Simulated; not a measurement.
# F6Cr2K2, r2SCAN: a self-consistent calculation at fixed positions

Program: an electronic-structure code (development build), plane waves with its own PAW datasets. The cell is a slab in vacuum. It was generated, and needn't be a real material.

## Input

Lengths are in Å, energies in eV and positions fractional. Keys for the starting density, mixing and convergence are left out.

```yaml
crystal:
  lattice:
    - [5.805572, 0.0, 0.0]
    - [-0.213294, -5.873787, 0.0]
    - [0.0, 0.0, 19.6379674]
  atoms:
    - { symbol: F, position: [0.08777, 0.082639, 0.4335585] }
    - { symbol: F, position: [0.675645, 0.657286, 0.44517571] }
    - { symbol: F, position: [0.846657, 0.352569, 0.55315621] }
    - { symbol: F, position: [0.329077, 0.868939, 0.5485218] }
    - { symbol: F, position: [0.36321, 0.393797, 0.53863045] }
    - { symbol: F, position: [0.847546, 0.881507, 0.56301135] }
    - { symbol: Cr, position: [0.574158, 0.643739, 0.55627201] }
    - { symbol: K, position: [0.588691, 0.164749, 0.43283502] }
    - { symbol: K, position: [0.110604, 0.647632, 0.4427857] }
    - { symbol: Cr, position: [0.073854, 0.155441, 0.56716498] }
kpoints:
  mp_grid: { grid: [3, 3, 1], shift: [0.0, 0.0, 0.0] }
magnetization:
  spin_polarized: false
scf:
  occupations: { method: fermi_dirac }
  lower_state_search: "off"
hamiltonian:
  pseudopotentials: { kind: paw }
  xc: r2scan
efield:
  axis: 3
  dipole_correction: true
basis:
  ecutwfc: 500
```

## Result

- Free energy: -14709.9725 eV per cell, -1470.9972 eV per atom (its zero depends on the PAW datasets)
- Energy extrapolated to zero smearing: -14709.7512 eV per cell
- Valence electrons: 88
- k-points at the start of the run: 5
- Spin: not polarised

Electrons near each atom are the smooth valence density's integral over a sphere (radii in Å: F 0.96, Cr 1.40, K 1.40). The spheres may overlap, only waves up to 11 Å⁻¹ are summed, and the values aren't ionic charges.

| Atom | Electrons |
|---|---|
| F 1 | 6.67 |
| F 2 | 6.68 |
| F 3 | 6.75 |
| F 4 | 6.71 |
| F 5 | 6.74 |
| F 6 | 6.71 |
| Cr 7 | 13.18 |
| K 8 | 7.78 |
| K 9 | 7.83 |
| Cr 10 | 13.22 |

Long-wave Fourier components of the smooth valence density, as its integral over the cell times exp(-iG·r), in electrons:

| h k l | d, Å | Re | Im |
|---|---|---|---|
| 0 0 1 | 19.638 | -81.4 | 7.32 |
| 0 0 2 | 9.819 | 62.9 | -13.6 |
| 0 0 3 | 6.546 | -36.9 | 18.1 |
| 0 1 0 | 5.874 | 1.14 | 1.32 |
| 1 0 0 | 5.802 | 2.39 | 1.69 |
| 0 1 1 | 5.628 | -0.04 | -1.82 |
| 0 1 -1 | 5.628 | -0.80 | -1.34 |
| 1 0 1 | 5.564 | -1.75 | -0.82 |
| 1 0 -1 | 5.564 | -1.65 | -2.06 |
| 0 1 2 | 5.041 | -2.25 | 2.73 |
| 0 1 -2 | 5.041 | -0.70 | 1.70 |
| 1 0 2 | 4.995 | -0.12 | -0.06 |
| 1 0 -2 | 4.995 | -0.19 | 1.49 |
| 0 0 4 | 4.910 | 8.53 | -20.3 |

This state isn't known to be the ground state.
